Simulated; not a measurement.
# Li4Si2Ba2, PBE: a self-consistent calculation at fixed positions

Program: an electronic-structure code (development build), plane waves with its own PAW datasets. The cell is strained, with displaced atoms. It was generated, and needn't be a real material.

## Input

Lengths are in Å, energies in eV and positions fractional. Keys for the starting density, mixing and convergence are left out.

```yaml
crystal:
  lattice:
    - [4.736507, -0.00088, 0.007838]
    - [-0.001253, 6.77155, -0.013378]
    - [0.010336, -0.012387, 6.332426]
  atoms:
    - { symbol: Li, position: [0.997426, 0.242994, 0.602003] }
    - { symbol: Li, position: [0.96979, 0.749699, 0.58988] }
    - { symbol: Li, position: [0.455417, 0.263211, 0.414824] }
    - { symbol: Li, position: [0.526887, 0.760943, 0.403265] }
    - { symbol: Si, position: [0.978682, 0.491374, 0.306017] }
    - { symbol: Si, position: [0.503563, 0.002328, 0.712088] }
    - { symbol: Ba, position: [0.003951, 0.998384, 0.089184] }
    - { symbol: Ba, position: [0.496002, 0.516905, 0.887037] }
kpoints:
  mp_grid: { grid: [4, 3, 3], shift: [0.0, 0.5, 0.0] }
magnetization:
  spin_polarized: false
scf:
  occupations: { method: fermi_dirac, width: 0.0292 }
  lower_state_search: "off"
hamiltonian:
  pseudopotentials: { kind: paw }
  xc: pbe
basis:
  ecutwfc: 420
```

## Result

- Free energy: -13991.1315 eV per cell, -1748.8914 eV per atom (its zero depends on the PAW datasets)
- Energy extrapolated to zero smearing: -13991.1270 eV per cell
- Valence electrons: 40
- k-points at the start of the run: 19
- Spin: not polarised

Electrons near each atom are the smooth valence density's integral over a sphere (radii in Å: Li 1.40, Si 1.40, Ba 1.40). The spheres may overlap, only waves up to 11 Å⁻¹ are summed, and the values aren't ionic charges.

| Atom | Electrons |
|---|---|
| Li 1 | 2.69 |
| Li 2 | 2.70 |
| Li 3 | 2.66 |
| Li 4 | 2.67 |
| Si 5 | 3.05 |
| Si 6 | 3.08 |
| Ba 7 | 7.37 |
| Ba 8 | 7.36 |

Long-wave Fourier components of the smooth valence density, as the integral over the cell of the density times exp(-iG·r), in electrons:

| h k l | d, Å | Re | Im |
|---|---|---|---|
| 0 1 0 | 6.771 | 0.12 | 0.67 |
| 0 0 1 | 6.332 | 1.54 | 1.15 |
| 1 0 0 | 4.737 | 0.07 | 0.34 |
| 0 1 -1 | 4.634 | 1.01 | 2.63 |
| 0 1 1 | 4.616 | 0.60 | -1.49 |
| 1 -1 0 | 3.882 | 7.40 | 0.50 |
| 1 1 0 | 3.881 | 4.86 | -0.78 |
| 1 0 1 | 3.799 | 0.12 | -5.43 |
| 1 0 -1 | 3.787 | 0.32 | 4.51 |
| 0 2 0 | 3.386 | 3.44 | -0.25 |
| 1 -1 1 | 3.317 | 5.67 | 0.49 |
| 1 1 1 | 3.309 | 8.13 | 0.34 |
| 1 1 -1 | 3.308 | 8.27 | -1.07 |
| 1 -1 -1 | 3.302 | 6.63 | 0.19 |

This state isn't known to be the ground state.
